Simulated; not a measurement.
# C3N2H5, LC-ωPBE: a self-consistent calculation at fixed positions

Program: an electronic-structure code (development build), plane waves with its own PAW datasets. The system is an isolated atom, molecule or cluster in a periodic box.

## Input

Lengths are in Å, energies in eV and positions fractional. Keys for the starting density, mixing and convergence are left out.

```yaml
crystal:
  lattice:
    - [12.317564, 0.0, 0.0]
    - [0.0, 14.432373, 0.0]
    - [0.0, 0.0, 12.361647]
  atoms:
    - { symbol: C, position: [0.593079666, 0.390491955, 0.459171499] }
    - { symbol: "N", position: [0.545018331, 0.426740301, 0.538436083] }
    - { symbol: C, position: [0.513113598, 0.525850211, 0.533559654] }
    - { symbol: "N", position: [0.412199218, 0.547854174, 0.540578216] }
    - { symbol: C, position: [0.381483809, 0.644211642, 0.53613577], spin: 1.0 }
    - { symbol: H, position: [0.612394565, 0.430450701, 0.38758109] }
    - { symbol: H, position: [0.618516191, 0.318850182, 0.46383151] }
    - { symbol: H, position: [0.572127854, 0.578945954, 0.524715821] }
    - { symbol: H, position: [0.428695652, 0.681149818, 0.477175805] }
    - { symbol: H, position: [0.391079546, 0.677482662, 0.61241891] }
kpoints:
  mp_grid: { grid: [1, 1, 1], shift: [0, 0, 0] }
magnetization:
  spin_polarized: true
scf:
  occupations: { method: gaussian, width: 0.0543 }
hamiltonian:
  pseudopotentials: { kind: paw }
  xc: lc_wpbe
basis:
  ecutwfc: 420
```

## Result

- Free energy: -1600.0591 eV per cell, -160.0059 eV per atom (its zero depends on the PAW datasets)
- Valence electrons: 27
- k-points at the start of the run: 1
- Spin: collinear
- Total spin moment of the cell: about 1.0 μB

Electrons near each atom are the smooth valence density's integral over a sphere (radii in Å: C 1.06, N 1.02, H 0.66). The spheres may overlap, only waves up to 11 Å⁻¹ are summed, and the values aren't ionic charges. The spin moments are the program's own, from other spheres that don't overlap.

| Atom | Electrons | Spin moment, μB |
|---|---|---|
| C 1 | 4.83 | 0.00 |
| N 2 | 5.40 | 0.00 |
| C 3 | 4.82 | 0.02 |
| N 4 | 5.40 | 0.02 |
| C 5 | 4.39 | 0.17 |
| H 6 | 0.89 | 0.00 |
| H 7 | 0.89 | 0.00 |
| H 8 | 0.91 | 0.00 |
| H 9 | 0.90 | 0.01 |
| H 10 | 0.91 | 0.00 |

Long-wave Fourier components of the smooth valence density, as its integral over the cell times exp(-iG·r), in electrons:

| h k l | d, Å | Re | Im |
|---|---|---|---|
| 0 1 0 | 14.432 | -21.4 | 1.35 |
| 0 0 1 | 12.362 | -25.1 | 3.05 |
| 1 0 0 | 12.318 | -22.7 | -0.94 |
| 0 1 1 | 9.389 | 17.9 | -3.81 |
| 0 1 -1 | 9.389 | 22.0 | 1.33 |
| 1 1 0 | 9.369 | 24.4 | -0.45 |
| 1 -1 0 | 9.369 | 12.1 | 1.06 |
| 1 0 1 | 8.725 | 23.2 | -1.81 |
| 1 0 -1 | 8.725 | 19.0 | 3.59 |
| 1 1 1 | 7.467 | -22.6 | 3.10 |
| 1 1 -1 | 7.467 | -22.7 | -2.38 |
| 1 -1 1 | 7.467 | -14.4 | 0.89 |
| 1 -1 -1 | 7.467 | -8.39 | -2.95 |
| 0 2 0 | 7.216 | 9.36 | -0.69 |

This state isn't known to be the ground state.
